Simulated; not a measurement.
# Cs2Mg2Te, r2SCAN: a self-consistent calculation at fixed positions

Program: an electronic-structure code (development build), plane waves with its own PAW datasets. The cell is a known structure type with other elements put in, at an estimated volume. It was generated, and needn't be a real material.

## Input

Lengths are in Å, energies in eV and positions fractional. Keys for the starting density, mixing and convergence are left out.

```yaml
crystal:
  lattice:
    - [2.580062, 4.468794, 0.0]
    - [-2.580062, 4.468794, 0.0]
    - [0.0, 0.0, 8.727616]
  atoms:
    - { symbol: Cs, position: [0.3333, 0.3334, 0.2641] }
    - { symbol: Cs, position: [0.6667, 0.6666, 0.7359] }
    - { symbol: Mg, position: [0.3333, 0.3334, 0.6274] }
    - { symbol: Mg, position: [0.6667, 0.6666, 0.3726] }
    - { symbol: Te, position: [0.0, 0.0, 0.0] }
kpoints:
  mp_grid: { grid: [4, 4, 2], shift: [0.0, 0.0, 0.0] }
magnetization:
  spin_polarized: false
scf:
  occupations: { method: fermi_dirac, width: 0.0628 }
  lower_state_search: "off"
hamiltonian:
  pseudopotentials: { kind: paw }
  xc: r2scan
basis:
  ecutwfc: 500
```

## Result

- Free energy: -22216.8195 eV per cell, -4443.3639 eV per atom (its zero depends on the PAW datasets)
- Energy extrapolated to zero smearing: -22216.8118 eV per cell
- Valence electrons: 54
- k-points at the start of the run: 14
- Spin: not polarised

Electrons near each atom are the smooth valence density's integral over a sphere (radii in Å: Cs 1.40, Mg 1.40, Te 1.40). The spheres may overlap, only waves up to 11 Å⁻¹ are summed, and the values aren't ionic charges.

| Atom | Electrons |
|---|---|
| Cs 1 | 6.76 |
| Cs 2 | 6.76 |
| Mg 3 | 8.86 |
| Mg 4 | 8.86 |
| Te 5 | 14.07 |

Long-wave Fourier components of the smooth valence density, as its integral over the cell times exp(-iG·r), in electrons:

| h k l | d, Å | Re | Im |
|---|---|---|---|
| 0 0 1 | 8.728 | 0.68 | 0.00 |
| 0 1 0 | 4.469 | -1.03 | 0.00 |
| 1 0 0 | 4.469 | -1.02 | 0.00 |
| 1 1 0 | 4.469 | -1.02 | 0.00 |
| 0 0 2 | 4.364 | 2.05 | 0.00 |
| 0 1 1 | 3.978 | 19.4 | 0.00 |
| 0 1 -1 | 3.978 | 15.8 | 0.00 |
| 1 0 1 | 3.978 | 19.4 | 0.00 |
| 1 0 -1 | 3.978 | 15.8 | 0.00 |
| 1 1 1 | 3.978 | 15.8 | 0.00 |
| 1 1 -1 | 3.978 | 19.4 | 0.00 |
| 0 1 2 | 3.122 | 1.50 | 0.00 |
| 0 1 -2 | 3.122 | 24.4 | 0.00 |
| 1 0 2 | 3.122 | 1.49 | 0.00 |

This state isn't known to be the ground state.
